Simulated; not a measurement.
# Zr2Na2P6, r2SCAN0: a self-consistent calculation at fixed positions

Program: an electronic-structure code (development build), plane waves with its own PAW datasets. The cell is a known structure type with other elements put in, at an estimated volume. It was generated, and needn't be a real material.

## Input

Lengths are in Å, energies in eV and positions fractional. Keys for the starting density, mixing and convergence are left out.

```yaml
crystal:
  lattice:
    - [6.492234, 0.0, 0.0]
    - [0.0, 6.492234, 0.0]
    - [0.0, 0.0, 4.601049]
  atoms:
    - { symbol: Zr, position: [0.0, 0.0, 0.0] }
    - { symbol: Zr, position: [0.5, 0.5, 0.0] }
    - { symbol: Na, position: [0.0, 0.5, 0.5] }
    - { symbol: Na, position: [0.5, 0.0, 0.5] }
    - { symbol: P, position: [0.0, 0.0, 0.5] }
    - { symbol: P, position: [0.5, 0.5, 0.5] }
    - { symbol: P, position: [0.2741, 0.7741, 0.0] }
    - { symbol: P, position: [0.2259, 0.2741, 0.0] }
    - { symbol: P, position: [0.7259, 0.2259, 0.0] }
    - { symbol: P, position: [0.7741, 0.7259, 0.0] }
kpoints:
  mp_grid: { grid: [2, 2, 3], shift: [0, 0, 0] }
magnetization:
  spin_polarized: false
scf:
  occupations: { method: fermi_dirac }
hamiltonian:
  pseudopotentials: { kind: paw }
  xc: r2scan0
basis:
  ecutwfc: 500
```

## Result

The hybrid ran on the mesh above. Its free energy and density were then corrected to a 3×3×4 mesh, by adding the change that an r2SCAN run showed between the two meshes.

- Free energy: -15914.7681 eV per cell, -1591.4768 eV per atom (its zero depends on the PAW datasets)
- Valence electrons: 72
- k-points at the start of the run: 6
- Spin: not polarised

Electrons near each atom are the smooth valence density's integral over a sphere (radii in Å: Zr 1.40, Na 1.40, P 1.39). The spheres may overlap, only waves up to 11 Å⁻¹ are summed, and the values aren't ionic charges.

| Atom | Electrons |
|---|---|
| Zr 1 | 11.15 |
| Zr 2 | 11.15 |
| Na 3 | 8.21 |
| Na 4 | 8.21 |
| P 5 | 4.65 |
| P 6 | 4.65 |
| P 7 | 4.62 |
| P 8 | 4.62 |
| P 9 | 4.62 |
| P 10 | 4.62 |

Long-wave Fourier components of the smooth valence density, as its integral over the cell times exp(-iG·r), in electrons:

| h k l | d, Å | Re | Im |
|---|---|---|---|
| 0 0 1 | 4.601 | 8.56 | 0.00 |
| 1 1 0 | 4.591 | 8.38 | 0.00 |
| 1 -1 0 | 4.591 | 8.38 | 0.00 |
| 1 1 1 | 3.250 | 22.5 | 0.00 |
| 1 1 -1 | 3.250 | 22.5 | 0.00 |
| 1 -1 1 | 3.250 | 22.5 | 0.00 |
| 1 -1 -1 | 3.250 | 22.5 | 0.00 |
| 0 2 0 | 3.246 | 23.1 | 0.00 |
| 2 0 0 | 3.246 | 23.1 | 0.00 |
| 1 2 0 | 2.903 | 1.88 | 0.00 |
| 1 -2 0 | 2.903 | -1.88 | 0.00 |
| 2 1 0 | 2.903 | -1.88 | 0.00 |
| 2 -1 0 | 2.903 | 1.88 | 0.00 |
| 0 2 1 | 2.652 | -9.66 | 0.00 |

This state isn't known to be the ground state.
